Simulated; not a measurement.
# Al2HgS3, PBE: a self-consistent calculation at fixed positions

Program: an electronic-structure code (development build), plane waves with its own PAW datasets. The cell is a crystal's, with a point defect. It was generated, and needn't be a real material.

## Input

Lengths are in Å, energies in eV and positions fractional. Keys for the starting density, mixing and convergence are left out.

```yaml
crystal:
  lattice:
    - [0.029522, 5.521486, 0.10767]
    - [5.332266, 0.029522, -0.042696]
    - [2.720805, 2.674857, -5.110376]
  atoms:
    - { symbol: Al, position: [0.565043, 0.544241, 0.95434] }
    - { symbol: Hg, position: [0.955579, 0.993627, 0.024096] }
    - { symbol: Al, position: [0.715889, 0.253826, 0.537496] }
    - { symbol: S, position: [0.594194, 0.110446, 0.272533] }
    - { symbol: S, position: [0.868206, 0.850574, 0.717247] }
    - { symbol: S, position: [0.121071, 0.628003, 0.245565] }
kpoints:
  mp_grid: { grid: [4, 4, 4], shift: [0.5, 0.0, 0.0] }
magnetization:
  spin_polarized: false
scf:
  occupations: { method: cold, width: 0.024 }
  lower_state_search: "off"
hamiltonian:
  pseudopotentials: { kind: paw }
  xc: pbe
basis:
  ecutwfc: 420
```

## Result

- Free energy: -17595.0438 eV per cell, -2932.5073 eV per atom (its zero depends on the PAW datasets)
- Energy extrapolated to zero smearing: -17595.0438 eV per cell
- Valence electrons: 44
- k-points at the start of the run: 32
- Spin: not polarised

Electrons near each atom are the smooth valence density's integral over a sphere (radii in Å: Al 1.40, Hg 1.40, S 1.32). The spheres may overlap, only waves up to 11 Å⁻¹ are summed, and the values aren't ionic charges.

| Atom | Electrons |
|---|---|
| Al 1 | 2.50 |
| Hg 2 | 18.79 |
| Al 3 | 2.01 |
| S 4 | 5.46 |
| S 5 | 5.63 |
| S 6 | 5.40 |

Long-wave Fourier components of the smooth valence density, as its integral over the cell times exp(-iG·r), in electrons:

| h k l | d, Å | Re | Im |
|---|---|---|---|
| 0 0 1 | 5.139 | 15.0 | -6.24 |
| 1 0 0 | 4.943 | 16.6 | 9.31 |
| 1 0 1 | 4.784 | 10.9 | 2.97 |
| 0 1 1 | 4.764 | 11.0 | 1.47 |
| 0 1 0 | 4.702 | 17.6 | 3.45 |
| 1 1 1 | 3.856 | 18.2 | 1.29 |
| 1 -1 0 | 3.813 | 10.6 | 2.11 |
| 1 -1 -1 | 3.120 | 12.6 | -3.47 |
| 1 1 0 | 3.108 | 11.7 | 12.2 |
| 1 1 2 | 3.061 | 15.3 | -7.78 |
| 1 -1 1 | 3.007 | 13.0 | 9.23 |
| 1 0 -1 | 2.963 | 13.5 | 2.67 |
| 0 1 2 | 2.904 | 11.0 | -5.45 |
| 0 1 -1 | 2.861 | 12.6 | 1.44 |

This state isn't known to be the ground state.
